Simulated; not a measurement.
# SrHfO3, r2SCAN: a self-consistent calculation at fixed positions

Program: an electronic-structure code (development build), plane waves with its own PAW datasets. The cell is strained, with displaced atoms. It was generated, and needn't be a real material.

## Input

Lengths are in Å, energies in eV and positions fractional. Keys for the starting density, mixing and convergence are left out.

```yaml
crystal:
  lattice:
    - [4.068251, 0.000798, 0.020567]
    - [0.000798, 4.07881, -0.016735]
    - [0.020567, -0.016735, 4.025131]
  atoms:
    - { symbol: Sr, position: [0.971621, 0.000403, 0.004437] }
    - { symbol: Hf, position: [0.484369, 0.504004, 0.475335] }
    - { symbol: O, position: [0.499239, 0.453778, 0.982629] }
    - { symbol: O, position: [0.007229, 0.531966, 0.507615] }
    - { symbol: O, position: [0.525431, 0.008953, 0.453756] }
kpoints:
  mp_grid: { grid: [5, 5, 5], shift: [0.0, 0.5, 0.0] }
magnetization:
  spin_polarized: false
scf:
  occupations: { method: gaussian, width: 0.012 }
  lower_state_search: "off"
hamiltonian:
  pseudopotentials: { kind: paw }
  xc: r2scan
basis:
  ecutwfc: 500
```

## Result

- Free energy: -21003.9663 eV per cell, -4200.7933 eV per atom (its zero depends on the PAW datasets)
- Energy extrapolated to zero smearing: -21003.9663 eV per cell
- Valence electrons: 54
- k-points at the start of the run: 63
- Spin: not polarised

Electrons near each atom are the smooth valence density's integral over a sphere (radii in Å: Sr 1.40, Hf 1.40, O 0.95). The spheres may overlap, only waves up to 11 Å⁻¹ are summed, and the values aren't ionic charges.

| Atom | Electrons |
|---|---|
| Sr 1 | 8.02 |
| Hf 2 | 24.76 |
| O 3 | 5.84 |
| O 4 | 5.83 |
| O 5 | 5.82 |

Long-wave Fourier components of the smooth valence density, as the integral over the cell of the density times exp(-iG·r), in electrons:

| h k l | d, Å | Re | Im |
|---|---|---|---|
| 0 1 0 | 4.079 | -19.1 | -0.27 |
| 1 0 0 | 4.068 | -19.3 | -0.30 |
| 0 0 1 | 4.025 | -18.9 | -3.99 |
| 1 1 0 | 2.881 | 16.8 | 5.39 |
| 1 -1 0 | 2.880 | 16.5 | 1.39 |
| 0 1 -1 | 2.877 | 16.8 | -2.89 |
| 1 0 1 | 2.876 | 16.3 | 5.41 |
| 0 1 1 | 2.853 | 16.9 | -1.84 |
| 1 0 -1 | 2.847 | 16.2 | -1.55 |
| 1 -1 1 | 2.357 | 0.46 | -3.05 |
| 1 1 1 | 2.344 | -0.09 | -2.12 |
| 1 1 -1 | 2.341 | -0.59 | -0.03 |
| 1 -1 -1 | 2.328 | -0.69 | -1.00 |
| 0 2 0 | 2.039 | 23.6 | -0.51 |

This state isn't known to be the ground state.
